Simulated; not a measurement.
# K4O6Te2, PBE: a self-consistent calculation at fixed positions

Program: an electronic-structure code (development build), plane waves with its own PAW datasets. The cell matches entry 2107217 of the Crystallography Open Database, at 0.994 times its volume per atom.

## Input

Lengths are in Å, energies in eV and positions fractional. Keys for the starting density, mixing and convergence are left out.

```yaml
crystal:
  lattice:
    - [3.132828, 5.426214, 0.0]
    - [-3.132828, 5.426214, 0.0]
    - [0.0, 0.0, 7.053977]
  atoms:
    - { symbol: K, position: [0.0, 0.0, 0.0] }
    - { symbol: O, position: [0.269, 0.1126, 0.2595] }
    - { symbol: O, position: [0.6184, 0.269, 0.2595] }
    - { symbol: O, position: [0.1126, 0.6184, 0.2595] }
    - { symbol: O, position: [0.731, 0.8874, 0.7405] }
    - { symbol: O, position: [0.3816, 0.731, 0.7405] }
    - { symbol: O, position: [0.8874, 0.3816, 0.7405] }
    - { symbol: K, position: [0.3333, 0.3334, 0.6246] }
    - { symbol: K, position: [0.6667, 0.6666, 0.3754] }
    - { symbol: Te, position: [0.3333, 0.3334, 0.14428] }
    - { symbol: Te, position: [0.6667, 0.6666, 0.85572] }
    - { symbol: K, position: [0.0, 0.0, 0.5] }
kpoints:
  mp_grid: { grid: [4, 4, 3], shift: [0.0, 0.0, 0.0] }
magnetization:
  spin_polarized: false
scf:
  occupations: { method: fermi_dirac }
  lower_state_search: "off"
hamiltonian:
  pseudopotentials: { kind: paw }
  xc: pbe
basis:
  ecutwfc: 420
```

## Result

- Free energy: -23518.3537 eV per cell, -1959.8628 eV per atom (its zero depends on the PAW datasets)
- Energy extrapolated to zero smearing: -23518.3537 eV per cell
- Valence electrons: 104
- k-points at the start of the run: 26
- Spin: not polarised

Electrons near each atom are the smooth valence density's integral over a sphere (radii in Å: K 1.40, O 0.95, Te 1.40). The spheres may overlap, only waves up to 11 Å⁻¹ are summed, and the values aren't ionic charges.

| Atom | Electrons |
|---|---|
| K 1 | 7.86 |
| O 2 | 5.74 |
| O 3 | 5.74 |
| O 4 | 5.74 |
| O 5 | 5.74 |
| O 6 | 5.74 |
| O 7 | 5.74 |
| K 8 | 7.84 |
| K 9 | 7.84 |
| Te 10 | 15.26 |
| Te 11 | 15.26 |
| K 12 | 7.87 |

Long-wave Fourier components of the smooth valence density, as its integral over the cell times exp(-iG·r), in electrons:

| h k l | d, Å | Re | Im |
|---|---|---|---|
| 0 0 1 | 7.054 | 4.16 | 0.00 |
| 0 1 0 | 5.426 | -6.80 | 0.00 |
| 1 0 0 | 5.426 | -6.78 | 0.00 |
| 1 1 0 | 5.426 | -6.78 | 0.00 |
| 0 1 1 | 4.301 | -20.9 | 0.00 |
| 0 1 -1 | 4.301 | 15.7 | 0.00 |
| 1 0 1 | 4.301 | -20.9 | 0.00 |
| 1 0 -1 | 4.301 | 15.7 | 0.00 |
| 1 1 1 | 4.301 | 15.7 | 0.00 |
| 1 1 -1 | 4.301 | -20.9 | 0.00 |
| 0 0 2 | 3.527 | -22.9 | 0.00 |
| 1 -1 0 | 3.133 | 30.6 | 0.00 |
| 1 2 0 | 3.133 | 30.6 | 0.00 |
| 2 1 0 | 3.133 | 30.6 | 0.00 |

This state isn't known to be the ground state.
